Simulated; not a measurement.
# Yb2S4Rb2, r2SCAN +U: a self-consistent calculation at fixed positions

Program: an electronic-structure code (development build), plane waves with its own PAW datasets. The cell matches entry 4030789 of the Crystallography Open Database, at 1.039 times its volume per atom.

## Input

Lengths are in Å, energies in eV and positions fractional. Keys for the starting density, mixing and convergence are left out.

```yaml
crystal:
  lattice:
    - [0.0, 2.3337031, 15.33857302]
    - [-2.02105049, -1.16685155, 15.33857302]
    - [2.02105049, -1.16685155, 15.33857302]
  atoms:
    - { symbol: Yb, position: [0.25, 0.25, 0.25], spin: 1.0 }
    - { symbol: Yb, position: [0.75, 0.75, 0.75], spin: -1.0 }
    - { symbol: S, position: [0.1154, 0.1154, 0.1154] }
    - { symbol: S, position: [0.6154, 0.6154, 0.6154] }
    - { symbol: S, position: [0.3846, 0.3846, 0.3846] }
    - { symbol: S, position: [0.8846, 0.8846, 0.8846] }
    - { symbol: Rb, position: [0.0, 0.0, 0.0] }
    - { symbol: Rb, position: [0.5, 0.5, 0.5] }
kpoints:
  mp_grid: { grid: [5, 5, 5], shift: [0.5, 0.5, 0.5] }
magnetization:
  spin_polarized: true
scf:
  occupations: { method: fermi_dirac }
hamiltonian:
  pseudopotentials: { kind: paw }
  xc: r2scan
  hubbard:
    projectors: all-electron-ortho-atomic
    sites: [{ species: Yb, l: f, u_eff: 3.59 }]
basis:
  ecutwfc: 500
```

## Result

- Free energy: -37805.5946 eV per cell, -4725.6993 eV per atom (its zero depends on the PAW datasets)
- Energy extrapolated to zero smearing: -37805.5781 eV per cell
- Valence electrons: 90
- k-points at the start of the run: 19
- Spin: collinear
- Total spin moment of the cell: about 0.0 μB

Electrons near each atom are the smooth valence density's integral over a sphere (radii in Å: Yb 1.40, S 1.32, Rb 1.40). The spheres may overlap, only waves up to 11 Å⁻¹ are summed, and the values aren't ionic charges. The spin moments are the program's own, from other spheres that don't overlap.

| Atom | Electrons | Spin moment, μB |
|---|---|---|
| Yb 1 | 21.79 | 0.91 |
| Yb 2 | 21.79 | -0.91 |
| S 3 | 5.40 | -0.03 |
| S 4 | 5.40 | 0.03 |
| S 5 | 5.40 | -0.03 |
| S 6 | 5.40 | 0.03 |
| Rb 7 | 7.49 | 0.00 |
| Rb 8 | 7.49 | 0.00 |

Long-wave Fourier components of the smooth valence density, as the integral over the cell of the density times exp(-iG·r), in electrons:

| h k l | d, Å | Re | Im |
|---|---|---|---|
| 2 2 2 | 7.669 | -36.6 | 0.00 |
| 4 4 4 | 3.835 | 36.0 | 0.00 |
| 0 1 1 | 3.461 | -23.5 | 0.00 |
| 1 0 1 | 3.461 | -23.5 | 0.00 |
| 1 1 0 | 3.461 | -23.5 | 0.00 |
| 1 1 2 | 3.349 | 31.5 | 0.00 |
| 2 1 1 | 3.349 | 31.5 | 0.00 |
| 1 2 1 | 3.349 | 31.5 | 0.00 |
| 2 3 3 | 2.990 | 50.3 | 0.00 |
| 3 2 3 | 2.990 | 50.3 | 0.00 |
| 3 3 2 | 2.990 | 50.3 | 0.00 |
| 3 3 4 | 2.786 | -18.2 | 0.00 |
| 4 3 3 | 2.786 | -18.2 | 0.00 |
| 3 4 3 | 2.786 | -18.2 | 0.00 |

This state isn't known to be the ground state.
